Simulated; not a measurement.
# Rb2Se, a composed functional: a self-consistent calculation at fixed positions

Program: an electronic-structure code (development build), plane waves with its own PAW datasets. The cell is a known structure type with other elements put in, then strained and with its atoms displaced. It was generated, and needn't be a real material.

## Input

Lengths are in Å, energies in eV and positions fractional. Keys for the starting density, mixing and convergence are left out.

```yaml
crystal:
  lattice:
    - [-0.003412, 4.037813, 4.020045]
    - [4.032659, -0.006819, 4.023452]
    - [4.027715, 4.036275, -0.001875]
  atoms:
    - { symbol: Rb, position: [0.212665, 0.241578, 0.292822] }
    - { symbol: Rb, position: [0.790767, 0.722815, 0.750181] }
    - { symbol: Se, position: [0.034473, 0.938322, 0.979272] }
kpoints:
  mp_grid: { grid: [4, 4, 4], shift: [0.0, 0.5, 0.0] }
magnetization:
  spin_polarized: false
scf:
  occupations: { method: fermi_dirac }
  lower_state_search: "off"
hamiltonian:
  pseudopotentials: { kind: paw }
  xc: { exchange: r2scan, correlation: pbesol }
basis:
  ecutwfc: 500
```

## Result

- Free energy: -12057.1087 eV per cell, -4019.0362 eV per atom (its zero depends on the PAW datasets)
- Energy extrapolated to zero smearing: -12057.1087 eV per cell
- Valence electrons: 34
- k-points at the start of the run: 32
- Spin: not polarised

Electrons near each atom are the smooth valence density's integral over a sphere (radii in Å: Rb 1.40, Se 1.40). The spheres may overlap, only waves up to 11 Å⁻¹ are summed, and the values aren't ionic charges.

| Atom | Electrons |
|---|---|
| Rb 1 | 7.50 |
| Rb 2 | 7.49 |
| Se 3 | 15.03 |

Long-wave Fourier components of the smooth valence density, as the integral over the cell of the density times exp(-iG·r), in electrons:

| h k l | d, Å | Re | Im |
|---|---|---|---|
| 0 1 0 | 4.661 | 12.1 | 5.16 |
| 1 0 0 | 4.656 | 16.5 | -3.02 |
| 0 0 1 | 4.654 | 12.1 | 2.03 |
| 1 1 1 | 4.651 | 12.6 | 4.14 |
| 1 0 1 | 4.040 | 1.85 | 0.50 |
| 0 1 1 | 4.032 | 0.24 | 6.63 |
| 1 1 0 | 4.023 | 1.79 | 1.08 |
| 1 -1 0 | 2.857 | 16.1 | -6.89 |
| 0 1 -1 | 2.853 | 17.7 | 4.57 |
| 1 1 2 | 2.851 | 17.2 | 3.09 |
| 2 1 1 | 2.849 | 17.9 | 0.57 |
| 1 2 1 | 2.848 | 15.9 | 7.28 |
| 1 0 -1 | 2.847 | 17.0 | -2.67 |
| 1 -1 1 | 2.437 | 9.17 | -4.48 |

This state isn't known to be the ground state.
